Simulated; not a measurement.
# WPd, LC-ωPBE: a self-consistent calculation at fixed positions

Program: an electronic-structure code (development build), plane waves with its own PAW datasets. The system is an isolated atom, molecule or cluster in a periodic box.

## Input

Lengths are in Å, energies in eV and positions fractional. Keys for the starting density, mixing and convergence are left out.

```yaml
crystal:
  lattice:
    - [12.05698, 0.0, 0.0]
    - [0.0, 10.650015, 0.0]
    - [0.0, 0.0, 13.399618]
  atoms:
    - { symbol: W, position: [0.576739949, 0.467329012, 0.632391325], spin: 4.0 }
    - { symbol: Pd, position: [0.423260051, 0.532670988, 0.367608675], spin: 2.0 }
kpoints:
  mp_grid: { grid: [1, 1, 1], shift: [0, 0, 0] }
magnetization:
  spin_polarized: true
scf:
  occupations: { method: fermi_dirac }
hamiltonian:
  pseudopotentials: { kind: paw }
  xc: lc_wpbe
basis:
  ecutwfc: 420
```

## Result

- Free energy: -17334.8158 eV per cell, -8667.4079 eV per atom (its zero depends on the PAW datasets)
- Energy extrapolated to zero smearing: -17334.8158 eV per cell
- Valence electrons: 32
- k-points at the start of the run: 1
- Spin: collinear
- Total spin moment of the cell: about 6.0 μB

Electrons near each atom are the smooth valence density's integral over a sphere (radii in Å: W 1.40, Pd 1.40). The spheres may overlap, only waves up to 11 Å⁻¹ are summed, and the values aren't ionic charges. The spin moments are the program's own, from other spheres that don't overlap.

| Atom | Electrons | Spin moment, μB |
|---|---|---|
| W 1 | 12.11 | 5.17 |
| Pd 2 | 17.06 | 0.03 |

Long-wave Fourier components of the smooth valence density, as its integral over the cell times exp(-iG·r), in electrons:

| h k l | d, Å | Re | Im |
|---|---|---|---|
| 0 0 1 | 13.400 | -20.9 | -3.05 |
| 1 0 0 | 12.057 | -27.3 | -1.92 |
| 0 1 0 | 10.650 | -29.9 | 0.85 |
| 1 0 1 | 8.963 | 7.65 | 4.09 |
| 1 0 -1 | 8.963 | 28.2 | -1.45 |
| 0 1 1 | 8.337 | 24.1 | 2.50 |
| 0 1 -1 | 8.337 | 15.1 | -3.66 |
| 1 1 0 | 7.982 | 28.4 | 1.17 |
| 1 -1 0 | 7.982 | 22.8 | 2.71 |
| 1 1 1 | 6.857 | -12.8 | -3.88 |
| 1 1 -1 | 6.857 | -24.4 | 2.28 |
| 1 -1 1 | 6.857 | -1.51 | -4.32 |
| 1 -1 -1 | 6.857 | -28.4 | 0.62 |
| 0 0 2 | 6.700 | -2.61 | 4.32 |

This state isn't known to be the ground state.
